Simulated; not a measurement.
# CsO2Cu3, HSE06: a self-consistent calculation at fixed positions

Program: an electronic-structure code (development build), plane waves with its own PAW datasets. The cell is strained, with displaced atoms. It was generated, and needn't be a real material.

## Input

Lengths are in Å, energies in eV and positions fractional. Keys for the starting density, mixing and convergence are left out.

```yaml
crystal:
  lattice:
    - [2.564599, 4.647893, -0.169399]
    - [-2.46149, 4.588362, -0.086345]
    - [-0.086091, -0.153054, 5.238483]
  atoms:
    - { symbol: Cs, position: [0.011181, 0.979298, 0.480605], spin: 0.0 }
    - { symbol: O, position: [0.315094, 0.341961, 0.179744], spin: 0.0 }
    - { symbol: O, position: [0.674299, 0.644484, 0.824697], spin: 0.0 }
    - { symbol: Cu, position: [0.510091, 0.999841, 0.993382], spin: 1.0 }
    - { symbol: Cu, position: [0.515964, 0.486555, 0.00269], spin: 1.0 }
    - { symbol: Cu, position: [0.987402, 0.509381, 0.011154], spin: 1.0 }
kpoints:
  mp_grid: { grid: [2, 3, 2], shift: [0, 0, 0] }
magnetization:
  spin_polarized: true
scf:
  occupations: { method: fermi_dirac }
hamiltonian:
  pseudopotentials: { kind: paw }
  xc: hse06
basis:
  ecutwfc: 420
```

## Result

The hybrid ran on the mesh above. Its free energy and density were then corrected to a 4×4×4 mesh, by adding the change that a PBE run showed between the two meshes.

- Free energy: -26681.5366 eV per cell, -4446.9228 eV per atom (its zero depends on the PAW datasets)
- Valence electrons: 78
- k-points at the start of the run: 8
- Spin: collinear, with every site's spin moment under 0.01 μB

Electrons near each atom are the smooth valence density's integral over a sphere (radii in Å: Cs 1.40, O 0.95, Cu 1.40). The spheres may overlap, only waves up to 11 Å⁻¹ are summed, and the values aren't ionic charges.

| Atom | Electrons |
|---|---|
| Cs 1 | 6.71 |
| O 2 | 5.85 |
| O 3 | 5.89 |
| Cu 4 | 19.48 |
| Cu 5 | 19.22 |
| Cu 6 | 20.28 |

Long-wave Fourier components of the smooth valence density, as the integral over the cell of the density times exp(-iG·r), in electrons:

| h k l | d, Å | Re | Im |
|---|---|---|---|
| 0 0 1 | 5.230 | 50.4 | -1.59 |
| 1 1 0 | 4.612 | -16.6 | 0.38 |
| 1 0 0 | 4.452 | -15.9 | 3.53 |
| 0 1 0 | 4.372 | -17.6 | -0.01 |
| 1 1 -1 | 3.560 | -29.2 | -0.41 |
| 1 0 -1 | 3.487 | -13.2 | 6.27 |
| 1 1 1 | 3.366 | -13.3 | 0.28 |
| 0 1 1 | 3.356 | -28.0 | 0.41 |
| 0 1 -1 | 3.352 | -14.2 | -2.10 |
| 1 0 1 | 3.301 | -28.1 | 1.90 |
| 2 1 0 | 2.648 | -3.36 | -0.63 |
| 0 0 2 | 2.615 | 37.7 | -0.59 |
| 1 2 0 | 2.597 | -3.61 | 0.72 |
| 1 -1 0 | 2.512 | -3.87 | -3.88 |

This state isn't known to be the ground state.
